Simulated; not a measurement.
# Eu4OsSi2S7, r2SCAN: a self-consistent calculation at fixed positions

Program: an electronic-structure code (development build), plane waves with its own PAW datasets. The cell is a known structure type with other elements put in, then strained and with its atoms displaced. It was generated, and needn't be a real material.

## Input

Lengths are in Å, energies in eV and positions fractional. Keys for the starting density, mixing and convergence are left out.

```yaml
crystal:
  lattice:
    - [0.072387, 5.943956, 0.04083]
    - [6.407195, -2.89329, -0.001509]
    - [1.35459, -0.045157, -8.975094]
  atoms:
    - { symbol: Eu, position: [0.691186, 0.414021, 0.856895] }
    - { symbol: Eu, position: [0.339105, 0.599666, 0.140057] }
    - { symbol: Os, position: [0.958958, 0.999012, 0.024214] }
    - { symbol: Eu, position: [0.181259, 0.273855, 0.580249] }
    - { symbol: Eu, position: [0.878824, 0.709011, 0.455067] }
    - { symbol: Si, position: [0.424865, 0.838945, 0.722191] }
    - { symbol: Si, position: [0.549777, 0.128829, 0.254027] }
    - { symbol: S, position: [0.042422, 0.571517, 0.662485] }
    - { symbol: S, position: [0.459765, 0.426798, 0.371245] }
    - { symbol: S, position: [0.305146, 0.085029, 0.815789] }
    - { symbol: S, position: [0.20645, 0.885586, 0.230187] }
    - { symbol: S, position: [0.58815, 0.704902, 0.900235] }
    - { symbol: S, position: [0.888462, 0.292187, 0.098821] }
    - { symbol: S, position: [0.714248, 0.00245, 0.474883] }
kpoints:
  mp_grid: { grid: [4, 3, 2], shift: [0.0, 0.0, 0.0] }
magnetization:
  spin_polarized: false
scf:
  occupations: { method: fermi_dirac }
  lower_state_search: standard
hamiltonian:
  pseudopotentials: { kind: paw }
  xc: r2scan
total_charge: -1
basis:
  ecutwfc: 500
```

## Result

- Free energy: -54107.7330 eV per cell, -3864.8381 eV per atom (its zero depends on the PAW datasets)
- Energy extrapolated to zero smearing: -54107.4491 eV per cell
- Valence electrons: 135
- k-points at the start of the run: 14
- Spin: not polarised

Electrons near each atom are the smooth valence density's integral over a sphere (radii in Å: Eu 1.40, Os 1.40, Si 1.40, S 1.32). The spheres may overlap, only waves up to 11 Å⁻¹ are summed, and the values aren't ionic charges.

| Atom | Electrons |
|---|---|
| Eu 1 | 15.03 |
| Eu 2 | 14.95 |
| Os 3 | 14.53 |
| Eu 4 | 14.99 |
| Eu 5 | 15.03 |
| Si 6 | 3.31 |
| Si 7 | 3.44 |
| S 8 | 5.69 |
| S 9 | 5.66 |
| S 10 | 5.51 |
| S 11 | 5.61 |
| S 12 | 5.70 |
| S 13 | 5.53 |
| S 14 | 5.38 |

Long-wave Fourier components of the smooth valence density, as its integral over the cell times exp(-iG·r), in electrons:

| h k l | d, Å | Re | Im |
|---|---|---|---|
| 0 0 1 | 8.978 | 4.82 | 0.51 |
| 0 1 0 | 6.372 | -11.1 | 1.74 |
| 0 1 1 | 5.598 | 19.0 | -4.97 |
| 1 0 0 | 5.440 | 9.65 | 0.03 |
| 1 -1 0 | 5.332 | 20.7 | -1.12 |
| 0 1 -1 | 4.871 | -10.4 | 3.52 |
| 1 0 1 | 4.760 | -14.5 | 4.91 |
| 1 -1 -1 | 4.740 | -17.0 | 6.36 |
| 1 0 -1 | 4.553 | -0.78 | 4.51 |
| 0 0 2 | 4.489 | 17.4 | -4.48 |
| 1 -1 1 | 4.444 | 7.17 | 7.23 |
| 0 1 2 | 3.953 | 4.74 | -0.24 |
| 1 -1 -2 | 3.566 | -9.51 | 4.80 |
| 1 0 2 | 3.551 | -8.85 | 0.28 |

This state isn't known to be the ground state.
